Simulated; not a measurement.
# Hf4Cd2Sn2, r2SCAN: a self-consistent calculation at fixed positions

Program: an electronic-structure code (development build), plane waves with its own PAW datasets. The cell is a known structure type with other elements put in, then strained and with its atoms displaced. It was generated, and needn't be a real material.

## Input

Lengths are in Å, energies in eV and positions fractional. Keys for the starting density, mixing and convergence are left out.

```yaml
crystal:
  lattice:
    - [4.985724, -0.003464, -0.009721]
    - [-2.495862, 4.319058, -0.001189]
    - [-0.019697, -0.014155, 9.97128]
  atoms:
    - { symbol: Hf, position: [0.354846, 0.653229, 0.41111] }
    - { symbol: Hf, position: [0.665604, 0.318302, 0.934993] }
    - { symbol: Hf, position: [0.359686, 0.689332, 0.081713] }
    - { symbol: Hf, position: [0.62351, 0.312209, 0.566877] }
    - { symbol: Cd, position: [0.99069, 0.958977, 0.263822] }
    - { symbol: Cd, position: [0.009696, 0.982338, 0.764312] }
    - { symbol: Sn, position: [0.326809, 0.626532, 0.724252] }
    - { symbol: Sn, position: [0.609019, 0.296532, 0.268582] }
kpoints:
  mp_grid: { grid: [4, 4, 2], shift: [0.5, 0.5, 0.5] }
magnetization:
  spin_polarized: false
scf:
  occupations: { method: fermi_dirac }
  lower_state_search: "off"
hamiltonian:
  pseudopotentials: { kind: paw }
  xc: r2scan
basis:
  ecutwfc: 500
```

## Result

- Free energy: -91541.5204 eV per cell, -11442.6900 eV per atom (its zero depends on the PAW datasets)
- Energy extrapolated to zero smearing: -91541.3329 eV per cell
- Valence electrons: 172
- k-points at the start of the run: 16
- Spin: not polarised

Electrons near each atom are the smooth valence density's integral over a sphere (radii in Å: Hf 1.40, Cd 1.40, Sn 1.40). The spheres may overlap, only waves up to 11 Å⁻¹ are summed, and the values aren't ionic charges.

| Atom | Electrons |
|---|---|
| Hf 1 | 23.83 |
| Hf 2 | 23.70 |
| Hf 3 | 23.73 |
| Hf 4 | 23.76 |
| Cd 5 | 18.80 |
| Cd 6 | 18.72 |
| Sn 7 | 12.25 |
| Sn 8 | 12.35 |

Long-wave Fourier components of the smooth valence density, as its integral over the cell times exp(-iG·r), in electrons:

| h k l | d, Å | Re | Im |
|---|---|---|---|
| 0 0 1 | 9.971 | -2.92 | -5.48 |
| 0 0 2 | 4.986 | -4.22 | 5.65 |
| 1 -1 0 | 4.320 | -11.4 | -3.87 |
| 0 1 0 | 4.317 | -14.8 | 1.67 |
| 1 0 0 | 4.315 | -32.2 | -2.70 |
| 1 0 -1 | 3.967 | 16.7 | -2.50 |
| 1 -1 -1 | 3.967 | -20.1 | -0.57 |
| 0 1 -1 | 3.966 | -14.4 | 2.54 |
| 1 -1 1 | 3.961 | 8.02 | 1.69 |
| 0 1 1 | 3.958 | 22.7 | 1.93 |
| 1 0 1 | 3.953 | -6.99 | 9.65 |
| 0 0 3 | 3.324 | 10.1 | -1.39 |
| 1 0 -2 | 3.271 | -38.7 | 0.15 |
| 0 1 -2 | 3.268 | -40.5 | -12.5 |

This state isn't known to be the ground state.
